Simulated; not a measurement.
# K2I4Cl6Eu, PBE +U: a self-consistent calculation at fixed positions

Program: an electronic-structure code (development build), plane waves with its own PAW datasets. The cell is a crystal's, with a point defect. It was generated, and needn't be a real material.

## Input

Lengths are in Å, energies in eV and positions fractional. Keys for the starting density, mixing and convergence are left out.

```yaml
crystal:
  lattice:
    - [5.694897, 0.00151, 0.010125]
    - [0.003232, 7.762121, -0.021957]
    - [0.029027, 0.001941, 13.586645]
  atoms:
    - { symbol: K, position: [0.008403, 0.697301, 0.487784] }
    - { symbol: K, position: [0.49931, 0.295632, 0.988245] }
    - { symbol: I, position: [0.508068, 0.061999, 0.303894] }
    - { symbol: I, position: [0.002347, 0.137135, 0.621273] }
    - { symbol: I, position: [0.995737, 0.939018, 0.799601] }
    - { symbol: I, position: [0.500688, 0.852496, 0.116978] }
    - { symbol: Cl, position: [0.497248, 0.692552, 0.960403] }
    - { symbol: Cl, position: [0.993093, 0.658344, 0.721279] }
    - { symbol: Cl, position: [0.507276, 0.785429, 0.411898] }
    - { symbol: Cl, position: [0.999041, 0.304891, 0.462903] }
    - { symbol: Cl, position: [0.509699, 0.342081, 0.215247] }
    - { symbol: Cl, position: [0.995778, 0.21897, 0.905926] }
    - { symbol: Eu, position: [0.979718, 0.076815, 0.146353], spin: 7.0 }
kpoints:
  mp_grid: { grid: [3, 3, 2], shift: [0.5, 0.0, 0.5] }
magnetization:
  spin_polarized: true
scf:
  occupations: { method: cold, width: 0.0326 }
hamiltonian:
  pseudopotentials: { kind: paw }
  xc: pbe
  hubbard:
    sites: [{ species: Eu, l: f, u_eff: 6.42 }]
    projectors: all-electron-ortho-atomic
basis:
  ecutwfc: 420
```

## Result

- Free energy: -48379.4888 eV per cell, -3721.4991 eV per atom (its zero depends on the PAW datasets)
- Energy extrapolated to zero smearing: -48379.4881 eV per cell
- Valence electrons: 145
- k-points at the start of the run: 9
- Spin: collinear
- Total spin moment of the cell: about 5.9 μB

Electrons near each atom are the smooth valence density's integral over a sphere (radii in Å: K 1.40, I 1.40, Cl 1.28, Eu 1.40). The spheres may overlap, only waves up to 11 Å⁻¹ are summed, and the values aren't ionic charges. The spin moments are the program's own, from other spheres that don't overlap.

| Atom | Electrons | Spin moment, μB |
|---|---|---|
| K 1 | 7.81 | 0.00 |
| K 2 | 7.82 | 0.00 |
| I 3 | 15.09 | -0.24 |
| I 4 | 15.01 | 0.00 |
| I 5 | 15.02 | 0.04 |
| I 6 | 15.14 | -0.23 |
| Cl 7 | 6.22 | -0.22 |
| Cl 8 | 6.18 | 0.03 |
| Cl 9 | 6.20 | -0.09 |
| Cl 10 | 6.17 | 0.00 |
| Cl 11 | 6.21 | -0.10 |
| Cl 12 | 6.20 | 0.01 |
| Eu 13 | 14.73 | 6.97 |

Eigenvalues of the Hubbard occupation matrices (spin up; spin down):

- Eu 13 4f: 1.00 1.00 1.00 1.00 1.00 1.00 1.00; 0.00 0.00 0.00 0.00 0.00 0.00 0.00

Long-wave Fourier components of the smooth valence density, as its integral over the cell times exp(-iG·r), in electrons:

| h k l | d, Å | Re | Im |
|---|---|---|---|
| 0 0 1 | 13.586 | 9.74 | -12.1 |
| 0 1 0 | 7.762 | 47.7 | -6.53 |
| 0 0 2 | 6.793 | -5.65 | -11.4 |
| 0 1 -1 | 6.748 | 12.4 | 10.9 |
| 0 1 1 | 6.732 | 1.57 | -8.19 |
| 1 0 0 | 5.695 | 13.2 | 3.31 |
| 1 0 1 | 5.260 | -19.2 | 49.6 |
| 1 0 -1 | 5.245 | -23.3 | -47.1 |
| 0 1 -2 | 5.119 | -17.7 | 13.6 |
| 0 1 2 | 5.105 | -28.7 | -9.15 |
| 1 1 0 | 4.593 | 12.5 | -13.2 |
| 1 -1 0 | 4.590 | 10.3 | 17.6 |
| 0 0 3 | 4.529 | -11.6 | -6.55 |
| 1 0 2 | 4.373 | -3.93 | -14.0 |

A later search on this cell and these settings reached a state 2.9 meV per atom lower, so the state above isn't the ground state.
